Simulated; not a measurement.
# Cu4Sc4O8, PBE +U: a self-consistent calculation at fixed positions

Program: an electronic-structure code (development build), plane waves with its own PAW datasets. The cell matches entry 4000166 of the Crystallography Open Database, at 0.961 times its volume per atom.

## Input

Lengths are in Å, energies in eV and positions fractional. Keys for the starting density, mixing and convergence are left out.

```yaml
crystal:
  lattice:
    - [1.59637034, 2.76499611, 0.0]
    - [-1.59637034, 2.76499611, 11.27134058]
    - [3.19274067, 0.0, 11.27134058]
  atoms:
    - { symbol: Cu, position: [0.375, 0.2917, 0.9583] }
    - { symbol: Cu, position: [0.875, 0.7917, 0.4583] }
    - { symbol: Cu, position: [0.12495, 0.20835, 0.54165] }
    - { symbol: Cu, position: [0.62495, 0.70835, 0.04165] }
    - { symbol: Sc, position: [0.0, 0.0, 0.0] }
    - { symbol: Sc, position: [0.5, 0.5, 0.5] }
    - { symbol: Sc, position: [0.25, 0.75, 0.75] }
    - { symbol: Sc, position: [0.75, 0.25, 0.25] }
    - { symbol: O, position: [0.45508, 0.21162, 0.87822] }
    - { symbol: O, position: [0.95508, 0.71162, 0.37822] }
    - { symbol: O, position: [0.20503, 0.12827, 0.46157] }
    - { symbol: O, position: [0.70503, 0.62827, 0.96157] }
    - { symbol: O, position: [0.29492, 0.37178, 0.03838] }
    - { symbol: O, position: [0.79492, 0.87178, 0.53838] }
    - { symbol: O, position: [0.04497, 0.28843, 0.62173] }
    - { symbol: O, position: [0.54497, 0.78843, 0.12173] }
kpoints:
  mp_grid: { grid: [6, 4, 4], shift: [0.0, 0.0, 0.0] }
magnetization:
  spin_polarized: true
scf:
  occupations: { method: fermi_dirac, width: 0.02 }
hamiltonian:
  pseudopotentials: { kind: paw }
  xc: pbe
  hubbard: { projectors: atomic, sites: [{ species: Cu, l: d, u_eff: 4.59 }] }
total_charge: -1
basis:
  ecutwfc: 420
```

## Result

- Free energy: -39587.1384 eV per cell, -2474.1961 eV per atom (its zero depends on the PAW datasets)
- Energy extrapolated to zero smearing: -39587.1346 eV per cell
- Valence electrons: 169
- k-points at the start of the run: 52
- Spin: collinear, with every site's spin moment under 0.01 μB

Electrons near each atom are the smooth valence density's integral over a sphere (radii in Å: Cu 1.40, Sc 1.40, O 0.95). The spheres may overlap, only waves up to 11 Å⁻¹ are summed, and the values aren't ionic charges.

| Atom | Electrons |
|---|---|
| Cu 1 | 19.24 |
| Cu 2 | 19.24 |
| Cu 3 | 19.24 |
| Cu 4 | 19.24 |
| Sc 5 | 10.14 |
| Sc 6 | 10.14 |
| Sc 7 | 10.14 |
| Sc 8 | 10.14 |
| O 9 | 5.81 |
| O 10 | 5.81 |
| O 11 | 5.81 |
| O 12 | 5.81 |
| O 13 | 5.81 |
| O 14 | 5.81 |
| O 15 | 5.81 |
| O 16 | 5.81 |

Long-wave Fourier components of the smooth valence density, as its integral over the cell times exp(-iG·r), in electrons:

| h k l | d, Å | Re | Im |
|---|---|---|---|
| 0 2 2 | 5.636 | -14.5 | 0.00 |
| 0 4 4 | 2.818 | 59.2 | 0.00 |
| 1 1 0 | 2.765 | -21.5 | 0.00 |
| 1 0 1 | 2.765 | -21.5 | -0.01 |
| 0 1 -1 | 2.765 | -21.5 | 0.01 |
| 1 2 1 | 2.685 | 63.2 | 0.00 |
| 1 0 -1 | 2.685 | -63.2 | 0.00 |
| 1 -1 0 | 2.685 | 63.2 | 0.02 |
| 1 1 2 | 2.685 | -63.2 | -0.02 |
| 0 2 0 | 2.685 | -63.2 | 0.02 |
| 0 0 2 | 2.685 | 63.2 | 0.02 |
| 1 3 2 | 2.482 | 41.0 | 0.00 |
| 1 -1 -2 | 2.482 | 41.0 | 0.00 |
| 1 -2 -1 | 2.482 | 41.0 | 0.00 |

This state isn't known to be the ground state.
